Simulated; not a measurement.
# ZrNPrO3Co, a composed functional: a self-consistent calculation at fixed positions

Program: an electronic-structure code (development build), plane waves with its own PAW datasets. The cell is a stack of two films. It was generated, and needn't be a real material.

## Input

Lengths are in Å, energies in eV and positions fractional. Keys for the starting density, mixing and convergence are left out.

```yaml
crystal:
  lattice:
    - [3.526588, 0.000162, 0.000786]
    - [0.81824, -3.308112, -0.000905]
    - [0.001734, 0.002556, 7.778403]
  atoms:
    - { symbol: Zr, position: [0.021267, 0.079632, 0.208656] }
    - { symbol: "N", position: [0.347392, 0.418985, 0.079723] }
    - { symbol: Pr, position: [0.084056, 0.280387, 0.779759], spin: 2.0 }
    - { symbol: O, position: [0.547454, 0.776152, 0.781943] }
    - { symbol: O, position: [0.558357, 0.270936, 0.498535] }
    - { symbol: O, position: [0.059533, 0.74977, 0.496167] }
    - { symbol: Co, position: [0.572806, 0.736841, 0.496425], spin: -3.0 }
kpoints:
  mp_grid: { grid: [5, 5, 3], shift: [0.5, 0.0, 0.0] }
magnetization:
  spin_polarized: true
scf:
  occupations: { method: fermi_dirac }
hamiltonian:
  pseudopotentials: { kind: paw }
  xc: { exchange: pbe, correlation: lda }
basis:
  ecutwfc: 420
```

## Result

- Free energy: -18503.1183 eV per cell, -2643.3026 eV per atom (its zero depends on the PAW datasets)
- Energy extrapolated to zero smearing: -18503.0249 eV per cell
- Valence electrons: 65
- k-points at the start of the run: 38
- Spin: collinear
- Total spin moment of the cell: about 0.9 μB

Electrons near each atom are the smooth valence density's integral over a sphere (radii in Å: Zr 1.40, N 1.02, Pr 1.40, O 0.95, Co 1.39). The spheres may overlap, only waves up to 11 Å⁻¹ are summed, and the values aren't ionic charges. The spin moments are the program's own, from other spheres that don't overlap.

| Atom | Electrons | Spin moment, μB |
|---|---|---|
| Zr 1 | 9.92 | 0.09 |
| N 2 | 4.78 | -0.02 |
| Pr 3 | 10.69 | 1.74 |
| O 4 | 5.80 | -0.07 |
| O 5 | 5.92 | -0.17 |
| O 6 | 5.83 | -0.07 |
| Co 7 | 19.15 | -0.86 |

Long-wave Fourier components of the smooth valence density, as its integral over the cell times exp(-iG·r), in electrons:

| h k l | d, Å | Re | Im |
|---|---|---|---|
| 0 0 1 | 7.778 | -17.5 | 3.66 |
| 0 0 2 | 3.889 | 7.98 | -1.41 |
| 1 0 0 | 3.424 | -6.48 | -0.22 |
| 0 1 0 | 3.308 | 0.24 | 6.60 |
| 1 0 1 | 3.134 | 10.7 | -12.7 |
| 1 0 -1 | 3.133 | 11.7 | -4.87 |
| 0 1 -1 | 3.045 | 2.21 | -11.2 |
| 0 1 1 | 3.043 | -1.89 | -18.9 |
| 1 1 0 | 2.729 | -1.54 | -11.0 |
| 0 0 3 | 2.593 | -27.6 | -7.95 |
| 1 1 -1 | 2.575 | -4.36 | 12.5 |
| 1 1 1 | 2.575 | 6.57 | -4.61 |
| 1 0 2 | 2.571 | -17.7 | 3.75 |
| 1 0 -2 | 2.569 | -13.1 | 6.73 |

This state isn't known to be the ground state. An open f shell has many self-consistent states, and a run often ends in a higher one.
